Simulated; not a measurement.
# K2F2, a composed functional: a self-consistent calculation at fixed positions

Program: an electronic-structure code (development build), plane waves with its own PAW datasets. The cell is disordered. It was generated, and needn't be a real material.

## Input

Lengths are in Å, energies in eV and positions fractional. Keys for the starting density, mixing and convergence are left out.

```yaml
crystal:
  lattice:
    - [3.74945, -0.332161, 0.664559]
    - [-0.243877, 4.62055, 0.769798]
    - [0.528907, 0.675688, 4.802326]
  atoms:
    - { symbol: K, position: [0.115527, 0.138539, 0.676306] }
    - { symbol: K, position: [0.415924, 0.790958, 0.218739] }
    - { symbol: F, position: [0.137684, 0.394948, 0.057399] }
    - { symbol: F, position: [0.734565, 0.325611, 0.299515] }
kpoints:
  mp_grid: { grid: [5, 4, 4], shift: [0.0, 0.0, 0.0] }
magnetization:
  spin_polarized: false
scf:
  occupations: { method: fermi_dirac }
  lower_state_search: "off"
hamiltonian:
  pseudopotentials: { kind: paw }
  xc: { exchange: { rpw86: 0.12, slater: 0.88 }, correlation: pbe }
basis:
  ecutwfc: 420
```

## Result

- Free energy: -4546.3117 eV per cell, -1136.5779 eV per atom (its zero depends on the PAW datasets)
- Energy extrapolated to zero smearing: -4546.3027 eV per cell
- Valence electrons: 32
- k-points at the start of the run: 42
- Spin: not polarised

Electrons near each atom are the smooth valence density's integral over a sphere (radii in Å: K 1.40, F 0.96). The spheres may overlap, only waves up to 11 Å⁻¹ are summed, and the values aren't ionic charges.

| Atom | Electrons |
|---|---|
| K 1 | 7.91 |
| K 2 | 7.86 |
| F 3 | 6.69 |
| F 4 | 6.71 |

Long-wave Fourier components of the smooth valence density, as its integral over the cell times exp(-iG·r), in electrons:

| h k l | d, Å | Re | Im |
|---|---|---|---|
| 0 0 1 | 4.432 | 2.36 | -8.82 |
| 0 1 0 | 4.394 | -2.17 | -8.38 |
| 0 1 1 | 3.826 | -1.79 | 7.70 |
| 1 0 0 | 3.610 | 2.40 | -5.45 |
| 1 0 1 | 3.360 | 5.41 | 2.76 |
| 1 -1 0 | 3.114 | -3.40 | 6.92 |
| 1 1 1 | 2.759 | -7.62 | -1.28 |
| 0 1 -1 | 2.700 | -6.13 | -4.19 |
| 1 -1 1 | 2.587 | 0.20 | 16.7 |
| 1 1 0 | 2.549 | 0.89 | -9.05 |
| 1 -1 -1 | 2.510 | -2.76 | -4.83 |
| 1 0 -1 | 2.449 | -2.60 | -9.79 |
| 0 1 2 | 2.315 | -3.68 | -1.70 |
| 0 2 1 | 2.298 | 11.6 | 9.65 |

This state isn't known to be the ground state.
